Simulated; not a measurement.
# Yb2Cu2Ga6, r2SCAN: a self-consistent calculation at fixed positions

Program: an electronic-structure code (development build), plane waves with its own PAW datasets. The cell is strained, with displaced atoms. It was generated, and needn't be a real material.

## Input

Lengths are in Å, energies in eV and positions fractional. Keys for the starting density, mixing and convergence are left out.

```yaml
crystal:
  lattice:
    - [-0.090902, 4.279361, -0.090032]
    - [5.877435, -2.267331, 0.216595]
    - [2.724329, 0.103576, -7.528477]
  atoms:
    - { symbol: Yb, position: [0.981929, 0.989488, 0.504997] }
    - { symbol: Yb, position: [0.012043, 0.995324, 0.010523] }
    - { symbol: Cu, position: [0.389782, 0.770639, 0.807547] }
    - { symbol: Cu, position: [0.622873, 0.209078, 0.190014] }
    - { symbol: Ga, position: [0.733214, 0.50418, 0.866344] }
    - { symbol: Ga, position: [0.212961, 0.491649, 0.121703] }
    - { symbol: Ga, position: [0.251865, 0.504859, 0.621787] }
    - { symbol: Ga, position: [0.764459, 0.506173, 0.376324] }
    - { symbol: Ga, position: [0.381118, 0.78859, 0.309935] }
    - { symbol: Ga, position: [0.616257, 0.233887, 0.684315] }
kpoints:
  mp_grid: { grid: [5, 3, 3], shift: [0.5, 0.5, 0.0] }
magnetization:
  spin_polarized: false
scf:
  occupations: { method: fermi_dirac, width: 0.0418 }
  lower_state_search: standard
hamiltonian:
  pseudopotentials: { kind: paw }
  xc: r2scan
basis:
  ecutwfc: 500
```

## Result

- Free energy: -63619.5547 eV per cell, -6361.9555 eV per atom (its zero depends on the PAW datasets)
- Energy extrapolated to zero smearing: -63619.5353 eV per cell
- Valence electrons: 164
- k-points at the start of the run: 23
- Spin: not polarised

Electrons near each atom are the smooth valence density's integral over a sphere (radii in Å: Yb 1.40, Cu 1.40, Ga 1.40). The spheres may overlap, only waves up to 11 Å⁻¹ are summed, and the values aren't ionic charges.

| Atom | Electrons |
|---|---|
| Yb 1 | 22.00 |
| Yb 2 | 21.97 |
| Cu 3 | 18.66 |
| Cu 4 | 18.67 |
| Ga 5 | 12.09 |
| Ga 6 | 12.05 |
| Ga 7 | 12.14 |
| Ga 8 | 12.12 |
| Ga 9 | 12.31 |
| Ga 10 | 12.28 |

Long-wave Fourier components of the smooth valence density, as its integral over the cell times exp(-iG·r), in electrons:

| h k l | d, Å | Re | Im |
|---|---|---|---|
| 0 0 1 | 7.601 | 3.20 | -0.32 |
| 0 1 0 | 5.536 | 6.67 | 2.65 |
| 0 1 1 | 5.343 | -10.2 | -5.90 |
| 1 -1 0 | 4.062 | -5.82 | 0.23 |
| 0 1 -1 | 3.927 | 12.7 | 3.28 |
| 1 0 0 | 3.916 | 0.08 | 1.73 |
| 0 0 2 | 3.800 | -1.39 | -4.55 |
| 0 1 2 | 3.725 | -6.30 | -3.28 |
| 1 0 1 | 3.713 | 4.47 | -8.06 |
| 1 -1 -1 | 3.701 | 3.13 | -5.52 |
| 1 -1 1 | 3.474 | -9.08 | 3.64 |
| 1 0 -1 | 3.288 | -8.94 | 1.16 |
| 1 0 2 | 2.956 | 43.6 | -6.11 |
| 0 2 1 | 2.911 | -7.05 | -4.25 |

This state isn't known to be the ground state.
